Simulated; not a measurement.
# Cr4Si2O8, PBE: a self-consistent calculation at fixed positions

Program: an electronic-structure code (development build), plane waves with its own PAW datasets. The cell is strained, with displaced atoms. It was generated, and needn't be a real material.

## Input

Lengths are in Å, energies in eV and positions fractional. Keys for the starting density, mixing and convergence are left out.

```yaml
crystal:
  lattice:
    - [-2.825464, -0.028533, 4.72274]
    - [2.827177, -0.052189, 4.723759]
    - [2.803153, 5.528935, -0.046506]
  atoms:
    - { symbol: Cr, position: [0.488622, 0.466088, 0.249777] }
    - { symbol: Cr, position: [0.771725, 0.775099, 0.246456] }
    - { symbol: Cr, position: [0.523966, 0.513861, 0.759629] }
    - { symbol: Cr, position: [0.238146, 0.238174, 0.74071] }
    - { symbol: Si, position: [0.113882, 0.131645, 0.254178] }
    - { symbol: Si, position: [0.862587, 0.886147, 0.76545] }
    - { symbol: O, position: [0.317474, 0.143769, 0.097107] }
    - { symbol: O, position: [0.125955, 0.324871, 0.391298] }
    - { symbol: O, position: [0.268686, 0.767214, 0.405723] }
    - { symbol: O, position: [0.774114, 0.273961, 0.09222] }
    - { symbol: O, position: [0.6813, 0.867125, 0.899976] }
    - { symbol: O, position: [0.86241, 0.671028, 0.598196] }
    - { symbol: O, position: [0.735278, 0.230234, 0.59795] }
    - { symbol: O, position: [0.219561, 0.749774, 0.892804] }
kpoints:
  mp_grid: { grid: [4, 4, 3], shift: [0.0, 0.0, 0.5] }
magnetization:
  spin_polarized: false
scf:
  occupations: { method: fermi_dirac }
  lower_state_search: "off"
hamiltonian:
  pseudopotentials: { kind: paw }
  xc: pbe
total_charge: 2
basis:
  ecutwfc: 420
```

## Result

- Free energy: -19343.7744 eV per cell, -1381.6982 eV per atom (its zero depends on the PAW datasets)
- Energy extrapolated to zero smearing: -19343.4533 eV per cell
- Valence electrons: 110
- k-points at the start of the run: 26
- Spin: not polarised

Electrons near each atom are the smooth valence density's integral over a sphere (radii in Å: Cr 1.40, Si 1.40, O 0.95). The spheres may overlap, only waves up to 11 Å⁻¹ are summed, and the values aren't ionic charges.

| Atom | Electrons |
|---|---|
| Cr 1 | 13.22 |
| Cr 2 | 13.24 |
| Cr 3 | 13.42 |
| Cr 4 | 13.26 |
| Si 5 | 7.61 |
| Si 6 | 7.51 |
| O 7 | 5.74 |
| O 8 | 5.89 |
| O 9 | 5.74 |
| O 10 | 5.87 |
| O 11 | 5.94 |
| O 12 | 5.71 |
| O 13 | 5.79 |
| O 14 | 5.78 |

Long-wave Fourier components of the smooth valence density, as its integral over the cell times exp(-iG·r), in electrons:

| h k l | d, Å | Re | Im |
|---|---|---|---|
| 0 0 1 | 5.540 | 0.52 | 0.29 |
| 1 1 0 | 4.723 | 0.04 | 1.35 |
| 0 1 0 | 4.470 | -14.5 | -1.89 |
| 1 0 -1 | 4.445 | -14.4 | 2.05 |
| 1 0 0 | 4.440 | -13.8 | 1.28 |
| 0 1 1 | 4.418 | 12.9 | 0.20 |
| 1 1 -1 | 3.625 | -0.27 | -0.15 |
| 1 1 1 | 3.564 | 1.58 | 0.74 |
| 0 1 -1 | 2.961 | 0.55 | 0.52 |
| 1 0 -2 | 2.941 | 1.43 | 0.81 |
| 1 0 1 | 2.936 | 0.23 | 0.14 |
| 0 1 2 | 2.916 | -0.58 | 0.79 |
| 1 -1 -1 | 2.826 | 0.81 | -0.21 |
| 0 0 2 | 2.770 | -25.9 | 0.23 |

This state isn't known to be the ground state.
